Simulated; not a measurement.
# Sb2Yb2Pd2, PBE +U: a self-consistent calculation at fixed positions

Program: an electronic-structure code (development build), plane waves with its own PAW datasets. The cell matches entry 7222617 of the Crystallography Open Database, at 1.034 times its volume per atom.

## Input

Lengths are in Å, energies in eV and positions fractional. Keys for the starting density, mixing and convergence are left out.

```yaml
crystal:
  lattice:
    - [3.26424037, 3.26424037, 6.52848075]
    - [6.52848075, 3.26424037, 3.26424037]
    - [3.26424037, 6.52848075, 3.26424037]
  atoms:
    - { symbol: Sb, position: [0.25, 0.25, 0.25] }
    - { symbol: Sb, position: [0.75, 0.75, 0.75] }
    - { symbol: Yb, position: [0.0, 0.0, 0.0], spin: 1.0 }
    - { symbol: Yb, position: [0.5, 0.5, 0.5], spin: -1.0 }
    - { symbol: Pd, position: [0.125, 0.125, 0.125], spin: 1.0 }
    - { symbol: Pd, position: [0.625, 0.625, 0.625], spin: -1.0 }
kpoints:
  mp_grid: { grid: [5, 5, 5], shift: [0.5, 0.5, 0.5] }
magnetization:
  spin_polarized: true
scf:
  occupations: { method: fermi_dirac }
hamiltonian:
  pseudopotentials: { kind: paw }
  xc: pbe
  hubbard:
    projectors: all-electron-ortho-atomic
    sites: [{ species: Yb, l: f, u_eff: 2.36 }]
basis:
  ecutwfc: 420
```

## Result

- Free energy: -54509.3708 eV per cell, -9084.8951 eV per atom (its zero depends on the PAW datasets)
- Energy extrapolated to zero smearing: -54509.2677 eV per cell
- Valence electrons: 114
- k-points at the start of the run: 19
- Spin: collinear
- Total spin moment of the cell: about 0.0 μB

Electrons near each atom are the smooth valence density's integral over a sphere (radii in Å: Sb 1.40, Yb 1.40, Pd 1.40). The spheres may overlap, only waves up to 11 Å⁻¹ are summed, and the values aren't ionic charges. The spin moments are the program's own, from other spheres that don't overlap.

| Atom | Electrons | Spin moment, μB |
|---|---|---|
| Sb 1 | 13.19 | 0.00 |
| Sb 2 | 13.19 | 0.00 |
| Yb 3 | 22.12 | 0.30 |
| Yb 4 | 22.12 | -0.30 |
| Pd 5 | 17.47 | 0.01 |
| Pd 6 | 17.47 | -0.01 |

Long-wave Fourier components of the smooth valence density, as its integral over the cell times exp(-iG·r), in electrons:

| h k l | d, Å | Re | Im |
|---|---|---|---|
| 0 1 1 | 3.769 | 15.9 | -27.2 |
| 1 1 0 | 3.769 | 15.9 | -27.2 |
| 1 0 1 | 3.769 | 15.9 | -27.2 |
| 2 2 2 | 3.769 | 15.9 | 27.2 |
| 2 1 1 | 3.264 | 28.6 | -0.01 |
| 1 1 2 | 3.264 | 28.6 | -0.01 |
| 1 2 1 | 3.264 | 28.6 | -0.01 |
| 1 0 -1 | 2.308 | 59.0 | 0.00 |
| 0 1 -1 | 2.308 | 59.0 | 0.00 |
| 1 -1 0 | 2.308 | 59.0 | 0.00 |
| 2 3 3 | 2.308 | 59.0 | 0.00 |
| 3 2 3 | 2.308 | 59.0 | 0.00 |
| 3 3 2 | 2.308 | 59.0 | 0.00 |
| 2 0 0 | 1.968 | 12.0 | -14.3 |

This state isn't known to be the ground state.
